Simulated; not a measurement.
# Bi2O4BrLi, PBE: a self-consistent calculation at fixed positions

Program: an electronic-structure code (development build), plane waves with its own PAW datasets. The cell is a slab in vacuum. It was generated, and needn't be a real material.

## Input

Lengths are in Å, energies in eV and positions fractional. Keys for the starting density, mixing and convergence are left out.

```yaml
crystal:
  lattice:
    - [9.227702, 0.0, 0.0]
    - [-0.165636, -3.694599, 0.0]
    - [0.0, 0.0, 17.03186147]
  atoms:
    - { symbol: Bi, position: [0.744087, 0.502545, 0.4444414] }
    - { symbol: Bi, position: [0.270576, 0.506759, 0.4458461] }
    - { symbol: O, position: [0.863837, 0.510814, 0.5529247] }
    - { symbol: O, position: [0.858588, 0.016195, 0.44369066] }
    - { symbol: O, position: [0.149894, 0.502371, 0.5526052] }
    - { symbol: O, position: [0.145329, 0.003034, 0.44564307] }
    - { symbol: Br, position: [0.503859, 0.00613, 0.55630934] }
    - { symbol: Li, position: [0.013697, 0.996375, 0.55423889] }
kpoints:
  mp_grid: { grid: [2, 5, 1], shift: [0.0, 0.0, 0.0] }
magnetization:
  spin_polarized: false
scf:
  occupations: { method: fermi_dirac }
hamiltonian:
  pseudopotentials: { kind: paw }
  xc: pbe
basis:
  ecutwfc: 420
```

## Result

- Free energy: -30045.3128 eV per cell, -3755.6641 eV per atom (its zero depends on the PAW datasets)
- Energy extrapolated to zero smearing: -30045.1524 eV per cell
- Valence electrons: 64
- k-points at the start of the run: 6
- Spin: not polarised

Electrons near each atom are the smooth valence density's integral over a sphere (radii in Å: Bi 1.40, O 0.95, Br 1.40, Li 1.40). The spheres may overlap, only waves up to 11 Å⁻¹ are summed, and the values aren't ionic charges.

| Atom | Electrons |
|---|---|
| Bi 1 | 12.82 |
| Bi 2 | 12.78 |
| O 3 | 5.40 |
| O 4 | 5.58 |
| O 5 | 5.42 |
| O 6 | 5.55 |
| Br 7 | 5.92 |
| Li 8 | 2.69 |

Long-wave Fourier components of the smooth valence density, as its integral over the cell times exp(-iG·r), in electrons:

| h k l | d, Å | Re | Im |
|---|---|---|---|
| 0 0 1 | 17.032 | -59.2 | -6.52 |
| 1 0 0 | 9.218 | 8.72 | -0.38 |
| 0 0 2 | 8.516 | 46.0 | 11.5 |
| 1 0 1 | 8.107 | -8.00 | -0.30 |
| 1 0 -1 | 8.107 | -8.55 | 1.15 |
| 1 0 2 | 6.255 | 6.48 | 0.59 |
| 1 0 -2 | 6.255 | 7.42 | -1.63 |
| 0 0 3 | 5.677 | -28.0 | -14.1 |
| 1 0 3 | 4.834 | -4.30 | -0.36 |
| 1 0 -3 | 4.834 | -5.34 | 1.59 |
| 2 0 0 | 4.609 | -19.2 | 1.62 |
| 2 0 1 | 4.449 | 18.6 | 7.89 |
| 2 0 -1 | 4.449 | 17.0 | -10.8 |
| 0 0 4 | 4.258 | 9.47 | 14.1 |

This state isn't known to be the ground state.
